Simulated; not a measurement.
# InO4H4, a composed functional: a self-consistent calculation at fixed positions

Program: an electronic-structure code (development build), plane waves with its own PAW datasets. The system is an isolated atom, molecule or cluster in a periodic box.

## Input

Lengths are in Å, energies in eV and positions fractional. Keys for the starting density, mixing and convergence are left out.

```yaml
crystal:
  lattice:
    - [10.667449, 0.0, 0.0]
    - [0.0, 11.453252, 0.0]
    - [0.0, 0.0, 11.283062]
  atoms:
    - { symbol: In, position: [0.491978704, 0.537563437, 0.510325245] }
    - { symbol: O, position: [0.359311528, 0.492618181, 0.635288422] }
    - { symbol: H, position: [0.352269051, 0.421510434, 0.668108938] }
    - { symbol: O, position: [0.592712281, 0.673040694, 0.579175054] }
    - { symbol: H, position: [0.648955658, 0.653504091, 0.644594695] }
    - { symbol: O, position: [0.409145956, 0.575162306, 0.372272567] }
    - { symbol: H, position: [0.351044342, 0.520286215, 0.331891062] }
    - { symbol: O, position: [0.589525007, 0.401839911, 0.49381263] }
    - { symbol: H, position: [0.568455283, 0.326959306, 0.524472615] }
kpoints:
  mp_grid: { grid: [1, 1, 1], shift: [0.0, 0.0, 0.0] }
magnetization:
  spin_polarized: true
scf:
  occupations: { method: fermi_dirac }
hamiltonian:
  pseudopotentials: { kind: paw }
  xc: { exchange: r2scan, correlation: pbesol }
basis:
  ecutwfc: 500
```

## Result

- Free energy: -7959.9952 eV per cell, -884.4439 eV per atom (its zero depends on the PAW datasets)
- Energy extrapolated to zero smearing: -7959.9299 eV per cell
- Valence electrons: 41
- k-points at the start of the run: 1
- Spin: collinear
- Total spin moment of the cell: about -1.0 μB

Electrons near each atom are the smooth valence density's integral over a sphere (radii in Å: In 1.40, O 0.95, H 0.66). The spheres may overlap, only waves up to 11 Å⁻¹ are summed, and the values aren't ionic charges. The spin moments are the program's own, from other spheres that don't overlap.

| Atom | Electrons | Spin moment, μB |
|---|---|---|
| In 1 | 12.22 | -0.02 |
| O 2 | 5.85 | -0.10 |
| H 3 | 1.26 | 0.00 |
| O 4 | 5.78 | -0.10 |
| H 5 | 1.03 | 0.00 |
| O 6 | 5.89 | -0.05 |
| H 7 | 0.98 | 0.00 |
| O 8 | 5.90 | -0.07 |
| H 9 | 1.09 | 0.00 |

Long-wave Fourier components of the smooth valence density, as its integral over the cell times exp(-iG·r), in electrons:

| h k l | d, Å | Re | Im |
|---|---|---|---|
| 0 1 0 | 11.453 | -33.5 | 6.94 |
| 0 0 1 | 11.283 | -33.9 | 4.36 |
| 1 0 0 | 10.667 | -33.4 | -2.30 |
| 0 1 1 | 8.038 | 26.8 | -8.03 |
| 0 1 -1 | 8.038 | 28.2 | -2.34 |
| 1 1 0 | 7.806 | 27.2 | -1.34 |
| 1 -1 0 | 7.806 | 27.2 | 10.5 |
| 1 0 1 | 7.752 | 27.4 | -2.89 |
| 1 0 -1 | 7.752 | 28.9 | 2.25 |
| 1 1 1 | 6.420 | -23.1 | 0.85 |
| 1 1 -1 | 6.420 | -23.2 | 4.51 |
| 1 -1 1 | 6.420 | -23.9 | -1.64 |
| 1 -1 -1 | 6.420 | -21.7 | -11.0 |
| 0 2 0 | 5.727 | 17.6 | -7.79 |

This state isn't known to be the ground state.
